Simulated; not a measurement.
# Si2BAu2, PBE: a self-consistent calculation at fixed positions

Program: an electronic-structure code (development build), plane waves with its own PAW datasets. The cell is a known structure type with other elements put in, then strained and with its atoms displaced. It was generated, and needn't be a real material.

## Input

Lengths are in Å, energies in eV and positions fractional. Keys for the starting density, mixing and convergence are left out.

```yaml
crystal:
  lattice:
    - [-0.018966, 3.841148, -0.026081]
    - [3.891922, -0.018966, 0.012278]
    - [1.921706, 1.942471, -4.615359]
  atoms:
    - { symbol: Si, position: [0.382085, 0.379655, 0.229491] }
    - { symbol: Si, position: [0.609872, 0.606459, 0.781345] }
    - { symbol: B, position: [0.004935, 0.002503, 0.000846] }
    - { symbol: Au, position: [0.762925, 0.241323, 0.49597] }
    - { symbol: Au, position: [0.24719, 0.755029, 0.498519] }
kpoints:
  mp_grid: { grid: [5, 5, 4], shift: [0.0, 0.5, 0.0] }
magnetization:
  spin_polarized: false
scf:
  occupations: { method: fermi_dirac }
  lower_state_search: "off"
hamiltonian:
  pseudopotentials: { kind: paw }
  xc: pbe
basis:
  ecutwfc: 420
```

## Result

- Free energy: -27719.0718 eV per cell, -5543.8144 eV per atom (its zero depends on the PAW datasets)
- Energy extrapolated to zero smearing: -27719.0407 eV per cell
- Valence electrons: 49
- k-points at the start of the run: 51
- Spin: not polarised

Electrons near each atom are the smooth valence density's integral over a sphere (radii in Å: Si 1.40, B 1.15, Au 1.40). The spheres may overlap, only waves up to 11 Å⁻¹ are summed, and the values aren't ionic charges.

| Atom | Electrons |
|---|---|
| Si 1 | 4.58 |
| Si 2 | 4.37 |
| B 3 | 2.13 |
| Au 4 | 18.55 |
| Au 5 | 18.54 |

Long-wave Fourier components of the smooth valence density, as its integral over the cell times exp(-iG·r), in electrons:

| h k l | d, Å | Re | Im |
|---|---|---|---|
| 0 0 1 | 4.608 | -27.5 | -0.57 |
| 0 1 0 | 3.593 | 0.28 | -0.12 |
| 0 1 1 | 3.577 | -2.26 | -0.09 |
| 1 0 1 | 3.562 | -2.00 | -0.01 |
| 1 0 0 | 3.528 | 0.51 | -0.16 |
| 1 -1 0 | 2.747 | -18.7 | 0.88 |
| 1 1 1 | 2.720 | -18.6 | 0.08 |
| 0 1 -1 | 2.419 | 0.56 | 0.02 |
| 1 0 2 | 2.415 | 1.80 | -0.03 |
| 0 1 2 | 2.404 | 2.27 | 0.04 |
| 1 0 -1 | 2.383 | 0.07 | 0.05 |
| 1 -1 1 | 2.374 | 19.0 | -0.50 |
| 1 1 2 | 2.348 | 18.7 | 0.21 |
| 1 -1 -1 | 2.345 | 18.5 | -1.08 |

This state isn't known to be the ground state.
